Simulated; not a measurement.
# P4B4O16, r2SCAN: a self-consistent calculation at fixed positions

Program: an electronic-structure code (development build), plane waves with its own PAW datasets. The cell is disordered. It was generated, and needn't be a real material.

## Input

Lengths are in Å, energies in eV and positions fractional. Keys for the starting density, mixing and convergence are left out.

```yaml
crystal:
  lattice:
    - [6.509421, 0.041178, 0.268051]
    - [-0.532089, 5.749143, -0.902937]
    - [-1.098524, 0.519783, 6.872112]
  atoms:
    - { symbol: P, position: [0.914276, 0.874853, 0.385453] }
    - { symbol: P, position: [0.252601, 0.489491, 0.891601] }
    - { symbol: P, position: [0.872688, 0.271072, 0.756913] }
    - { symbol: P, position: [0.235021, 0.82201, 0.175868] }
    - { symbol: B, position: [0.269205, 0.103835, 0.470417] }
    - { symbol: B, position: [0.599377, 0.649505, 0.159419] }
    - { symbol: B, position: [0.928604, 0.516806, 0.152616] }
    - { symbol: B, position: [0.816799, 0.285389, 0.392192] }
    - { symbol: O, position: [0.366979, 0.131426, 0.784683] }
    - { symbol: O, position: [0.466333, 0.861202, 0.93502] }
    - { symbol: O, position: [0.279312, 0.726593, 0.505931] }
    - { symbol: O, position: [0.191113, 0.309758, 0.221979] }
    - { symbol: O, position: [0.677731, 0.901359, 0.737276] }
    - { symbol: O, position: [0.575316, 0.994537, 0.302465] }
    - { symbol: O, position: [0.121965, 0.415346, 0.553977] }
    - { symbol: O, position: [0.752874, 0.178513, 0.057114] }
    - { symbol: O, position: [0.590281, 0.714697, 0.473714] }
    - { symbol: O, position: [0.042385, 0.719886, 0.680533] }
    - { symbol: O, position: [0.133203, 0.107951, 0.962781] }
    - { symbol: O, position: [0.890616, 0.875764, 0.017565] }
    - { symbol: O, position: [0.495645, 0.383299, 0.347945] }
    - { symbol: O, position: [0.440791, 0.199227, 0.080556] }
    - { symbol: O, position: [0.464598, 0.464616, 0.635182] }
    - { symbol: O, position: [0.693227, 0.588442, 0.859228] }
kpoints:
  mp_grid: { grid: [3, 3, 3], shift: [0.0, 0.0, 0.5] }
magnetization:
  spin_polarized: false
scf:
  occupations: { method: cold, width: 0.2192 }
  lower_state_search: "off"
hamiltonian:
  pseudopotentials: { kind: paw }
  xc: r2scan
basis:
  ecutwfc: 500
```

## Result

- Free energy: -12673.9466 eV per cell, -528.0811 eV per atom (its zero depends on the PAW datasets)
- Energy extrapolated to zero smearing: -12673.9499 eV per cell
- Valence electrons: 128
- k-points at the start of the run: 14
- Spin: not polarised

Electrons near each atom are the smooth valence density's integral over a sphere (radii in Å: P 1.39, B 1.15, O 0.95). The spheres may overlap, only waves up to 11 Å⁻¹ are summed, and the values aren't ionic charges.

| Atom | Electrons |
|---|---|
| P 1 | 3.88 |
| P 2 | 3.77 |
| P 3 | 3.74 |
| P 4 | 3.93 |
| B 5 | 1.88 |
| B 6 | 1.94 |
| B 7 | 2.02 |
| B 8 | 1.95 |
| O 9 | 5.24 |
| O 10 | 5.26 |
| O 11 | 5.24 |
| O 12 | 5.29 |
| O 13 | 5.18 |
| O 14 | 5.33 |
| O 15 | 5.32 |
| O 16 | 5.26 |
| O 17 | 5.22 |
| O 18 | 5.26 |
| O 19 | 5.27 |
| O 20 | 5.25 |
| O 21 | 5.27 |
| O 22 | 5.20 |
| O 23 | 5.21 |
| O 24 | 5.24 |

Long-wave Fourier components of the smooth valence density, as its integral over the cell times exp(-iG·r), in electrons:

| h k l | d, Å | Re | Im |
|---|---|---|---|
| 0 0 1 | 6.911 | 4.56 | 3.05 |
| 1 0 0 | 6.439 | -13.8 | -4.66 |
| 0 1 0 | 5.803 | 3.44 | 0.70 |
| 1 0 -1 | 5.030 | 2.88 | 3.53 |
| 0 1 -1 | 4.620 | 24.5 | -5.30 |
| 1 -1 0 | 4.541 | 8.10 | 4.85 |
| 1 0 1 | 4.446 | 2.37 | 8.60 |
| 0 1 1 | 4.287 | 6.84 | -12.3 |
| 1 1 0 | 4.112 | -10.0 | 5.67 |
| 1 -1 -1 | 3.844 | 1.70 | -9.09 |
| 1 1 -1 | 3.759 | -8.24 | -1.49 |
| 1 -1 1 | 3.749 | 3.47 | -5.34 |
| 0 0 2 | 3.456 | 5.30 | 0.74 |
| 1 1 1 | 3.345 | -0.84 | -5.94 |

This state isn't known to be the ground state.
